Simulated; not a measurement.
# V4Ni4Si4, r2SCAN: a self-consistent calculation at fixed positions

Program: an electronic-structure code (development build), plane waves with its own PAW datasets. The cell is a known structure type with other elements put in, then strained and with its atoms displaced. It was generated, and needn't be a real material.

## Input

Lengths are in Å, energies in eV and positions fractional. Keys for the starting density, mixing and convergence are left out.

```yaml
crystal:
  lattice:
    - [6.056592, -0.001076, -0.002463]
    - [-0.00065, 3.655144, -0.004691]
    - [-0.002837, -0.008944, 6.967794]
  atoms:
    - { symbol: V, position: [0.030759, 0.331094, 0.808362] }
    - { symbol: V, position: [0.477214, 0.648473, 0.329158] }
    - { symbol: V, position: [0.521447, 0.232387, 0.700805] }
    - { symbol: V, position: [0.928432, 0.743228, 0.161053] }
    - { symbol: Ni, position: [0.122472, 0.216345, 0.45263] }
    - { symbol: Ni, position: [0.325589, 0.744225, 0.915791] }
    - { symbol: Ni, position: [0.653443, 0.299448, 0.057409] }
    - { symbol: Ni, position: [0.916894, 0.734433, 0.545844] }
    - { symbol: Si, position: [0.314904, 0.225628, 0.092538] }
    - { symbol: Si, position: [0.221679, 0.747593, 0.615178] }
    - { symbol: Si, position: [0.770184, 0.255853, 0.331324] }
    - { symbol: Si, position: [0.686899, 0.85232, 0.876869] }
kpoints:
  mp_grid: { grid: [3, 5, 3], shift: [0.5, 0.0, 0.0] }
magnetization:
  spin_polarized: false
scf:
  occupations: { method: fermi_dirac }
  lower_state_search: "off"
hamiltonian:
  pseudopotentials: { kind: paw }
  xc: r2scan
basis:
  ecutwfc: 500
```

## Result

- Free energy: -37606.3022 eV per cell, -3133.8585 eV per atom (its zero depends on the PAW datasets)
- Energy extrapolated to zero smearing: -37606.1329 eV per cell
- Valence electrons: 140
- k-points at the start of the run: 23
- Spin: not polarised

Electrons near each atom are the smooth valence density's integral over a sphere (radii in Å: V 1.40, Ni 1.38, Si 1.40). The spheres may overlap, only waves up to 11 Å⁻¹ are summed, and the values aren't ionic charges.

| Atom | Electrons |
|---|---|
| V 1 | 12.25 |
| V 2 | 12.24 |
| V 3 | 12.37 |
| V 4 | 12.30 |
| Ni 5 | 18.27 |
| Ni 6 | 18.49 |
| Ni 7 | 18.80 |
| Ni 8 | 18.36 |
| Si 9 | 4.03 |
| Si 10 | 4.83 |
| Si 11 | 4.28 |
| Si 12 | 4.30 |

Long-wave Fourier components of the smooth valence density, as its integral over the cell times exp(-iG·r), in electrons:

| h k l | d, Å | Re | Im |
|---|---|---|---|
| 0 0 1 | 6.968 | 0.27 | 4.13 |
| 1 0 0 | 6.057 | 6.76 | -1.69 |
| 1 0 -1 | 4.573 | -34.0 | 4.56 |
| 1 0 1 | 4.569 | -13.5 | 6.16 |
| 0 1 0 | 3.655 | -11.9 | 0.02 |
| 0 0 2 | 3.484 | 19.0 | 3.47 |
| 0 1 -1 | 3.240 | -10.3 | -2.64 |
| 0 1 1 | 3.233 | 0.86 | 2.23 |
| 1 -1 0 | 3.130 | -1.40 | -9.44 |
| 1 1 0 | 3.129 | 7.17 | 1.96 |
| 2 0 0 | 3.028 | 19.9 | -0.16 |
| 1 0 -2 | 3.021 | -18.2 | 3.27 |
| 1 0 2 | 3.019 | 40.0 | -6.41 |
| 1 1 -1 | 2.857 | 30.7 | 6.75 |

This state isn't known to be the ground state.
